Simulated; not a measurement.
# Si2O6Na4, r2SCAN: a self-consistent calculation at fixed positions

Program: an electronic-structure code (development build), plane waves with its own PAW datasets. The cell is a slab in vacuum. It was generated, and needn't be a real material.

## Input

Lengths are in Å, energies in eV and positions fractional. Keys for the starting density, mixing and convergence are left out.

```yaml
crystal:
  lattice:
    - [5.924347, 0.0, 0.0]
    - [-2.956679, -5.176428, 0.0]
    - [0.0, 0.0, 19.28415262]
  atoms:
    - { symbol: Si, position: [0.988515, 0.149929, 0.41560429] }
    - { symbol: Si, position: [0.969031, 0.826545, 0.540538] }
    - { symbol: O, position: [0.242928, 0.419559, 0.43348172] }
    - { symbol: O, position: [0.740361, 0.581787, 0.54876839] }
    - { symbol: O, position: [0.737311, 0.155839, 0.43004977] }
    - { symbol: O, position: [0.279842, 0.85979, 0.55764078] }
    - { symbol: Na, position: [0.334142, 0.521901, 0.55085086] }
    - { symbol: Na, position: [0.659757, 0.496462, 0.43474362] }
    - { symbol: Na, position: [0.686304, 0.178717, 0.55634913] }
    - { symbol: Na, position: [0.325701, 0.806361, 0.43605314] }
    - { symbol: O, position: [0.999369, 0.076302, 0.58439571] }
    - { symbol: O, position: [0.988186, 0.907056, 0.46005808] }
kpoints:
  mp_grid: { grid: [4, 4, 1], shift: [0.0, 0.0, 0.0] }
magnetization:
  spin_polarized: false
scf:
  occupations: { method: fermi_dirac }
hamiltonian:
  pseudopotentials: { kind: paw }
  xc: r2scan
basis:
  ecutwfc: 500
efield:
  axis: 3
  dipole_correction: true
```

## Result

- Free energy: -10651.6070 eV per cell, -887.6339 eV per atom (its zero depends on the PAW datasets)
- Energy extrapolated to zero smearing: -10651.5173 eV per cell
- Valence electrons: 80
- k-points at the start of the run: 10
- Spin: not polarised

Electrons near each atom are the smooth valence density's integral over a sphere (radii in Å: Si 1.40, O 0.95, Na 1.40). The spheres may overlap, only waves up to 11 Å⁻¹ are summed, and the values aren't ionic charges.

| Atom | Electrons |
|---|---|
| Si 1 | 6.43 |
| Si 2 | 7.89 |
| O 3 | 5.82 |
| O 4 | 6.02 |
| O 5 | 5.86 |
| O 6 | 5.69 |
| Na 7 | 8.43 |
| Na 8 | 8.47 |
| Na 9 | 8.43 |
| Na 10 | 8.49 |
| O 11 | 5.72 |
| O 12 | 6.00 |

Long-wave Fourier components of the smooth valence density, as its integral over the cell times exp(-iG·r), in electrons:

| h k l | d, Å | Re | Im |
|---|---|---|---|
| 0 0 1 | 19.284 | -73.3 | -1.46 |
| 0 0 2 | 9.642 | 55.0 | 2.16 |
| 0 0 3 | 6.428 | -29.9 | -1.78 |
| 0 1 0 | 5.176 | -0.42 | 1.50 |
| 1 0 0 | 5.144 | -0.59 | 1.17 |
| 1 -1 0 | 5.140 | -0.31 | 2.31 |
| 0 1 1 | 4.999 | 0.83 | 0.22 |
| 0 1 -1 | 4.999 | 0.85 | -4.30 |
| 1 0 1 | 4.971 | 0.93 | 0.26 |
| 1 0 -1 | 4.971 | 0.94 | -2.38 |
| 1 -1 1 | 4.966 | 0.81 | -0.57 |
| 1 -1 -1 | 4.966 | -0.01 | -2.57 |
| 0 0 4 | 4.821 | 3.68 | 0.51 |
| 0 1 2 | 4.561 | -2.05 | -0.28 |

This state isn't known to be the ground state.
